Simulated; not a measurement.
# Ta8Au4, PBE with spin-orbit coupling: a self-consistent calculation at fixed positions

Program: an electronic-structure code (development build), plane waves with its own PAW datasets. The cell is a known structure type with other elements put in, then strained and with its atoms displaced. It was generated, and needn't be a real material.

## Input

Lengths are in Å, energies in eV and positions fractional. Keys for the starting density, mixing and convergence are left out.

```yaml
crystal:
  lattice:
    - [6.255765, 0.000369, -0.000746]
    - [0.000273, 4.624287, 0.000922]
    - [-0.001007, 0.001685, 8.447083]
  atoms:
    - { symbol: Ta, position: [0.811628, 0.256472, 0.072475] }
    - { symbol: Ta, position: [0.694662, 0.762289, 0.550866] }
    - { symbol: Ta, position: [0.294152, 0.222624, 0.437169] }
    - { symbol: Ta, position: [0.185991, 0.743826, 0.971726] }
    - { symbol: Au, position: [0.298621, 0.265942, 0.087977] }
    - { symbol: Au, position: [0.185659, 0.800576, 0.615425] }
    - { symbol: Au, position: [0.780405, 0.262039, 0.401261] }
    - { symbol: Au, position: [0.731913, 0.764717, 0.894372] }
    - { symbol: Ta, position: [0.498826, 0.227352, 0.759144] }
    - { symbol: Ta, position: [0.035357, 0.754135, 0.280767] }
    - { symbol: Ta, position: [0.979342, 0.241518, 0.741995] }
    - { symbol: Ta, position: [0.531746, 0.776541, 0.223283] }
kpoints:
  mp_grid: { grid: [3, 4, 2], shift: [0.5, 0.0, 0.0] }
magnetization:
  noncollinear: true
  spin_orbit: true
scf:
  occupations: { method: fermi_dirac, width: 0.0489 }
hamiltonian:
  pseudopotentials: { kind: paw_fr }
  xc: pbe
basis:
  ecutwfc: 420
```

## Result

- Free energy: -132381.7985 eV per cell, -11031.8165 eV per atom (its zero depends on the PAW datasets)
- Energy extrapolated to zero smearing: -132381.7369 eV per cell
- Valence electrons: 180
- k-points at the start of the run: 14
- Spin: spinor wavefunctions, with every site's spin moment under 0.01 μB

Electrons near each atom are the smooth valence density's integral over a sphere (radii in Å: Ta 1.40, Au 1.40). The spheres may overlap, only waves up to 11 Å⁻¹ are summed, and the values aren't ionic charges.

| Atom | Electrons |
|---|---|
| Ta 1 | 10.96 |
| Ta 2 | 11.00 |
| Ta 3 | 10.98 |
| Ta 4 | 11.11 |
| Au 5 | 18.05 |
| Au 6 | 18.01 |
| Au 7 | 18.01 |
| Au 8 | 17.98 |
| Ta 9 | 10.92 |
| Ta 10 | 11.03 |
| Ta 11 | 10.98 |
| Ta 12 | 10.97 |

Long-wave Fourier components of the smooth valence density, as its integral over the cell times exp(-iG·r), in electrons:

| h k l | d, Å | Re | Im |
|---|---|---|---|
| 0 0 1 | 8.447 | 1.27 | -0.53 |
| 1 0 0 | 6.256 | 4.39 | 2.66 |
| 1 0 -1 | 5.028 | -2.75 | -5.08 |
| 1 0 1 | 5.027 | -5.44 | 0.48 |
| 0 1 0 | 4.624 | 8.86 | -0.55 |
| 0 0 2 | 4.223 | 9.48 | -2.00 |
| 0 1 1 | 4.057 | -15.9 | 5.66 |
| 0 1 -1 | 4.056 | 5.61 | -4.26 |
| 1 1 0 | 3.719 | -1.22 | 1.81 |
| 1 -1 0 | 3.718 | -0.71 | -7.59 |
| 1 0 -2 | 3.501 | 30.0 | -4.03 |
| 1 0 2 | 3.500 | -28.9 | -0.44 |
| 1 -1 -1 | 3.404 | 9.94 | 3.43 |
| 1 1 1 | 3.404 | -15.2 | 5.30 |

This state isn't known to be the ground state.
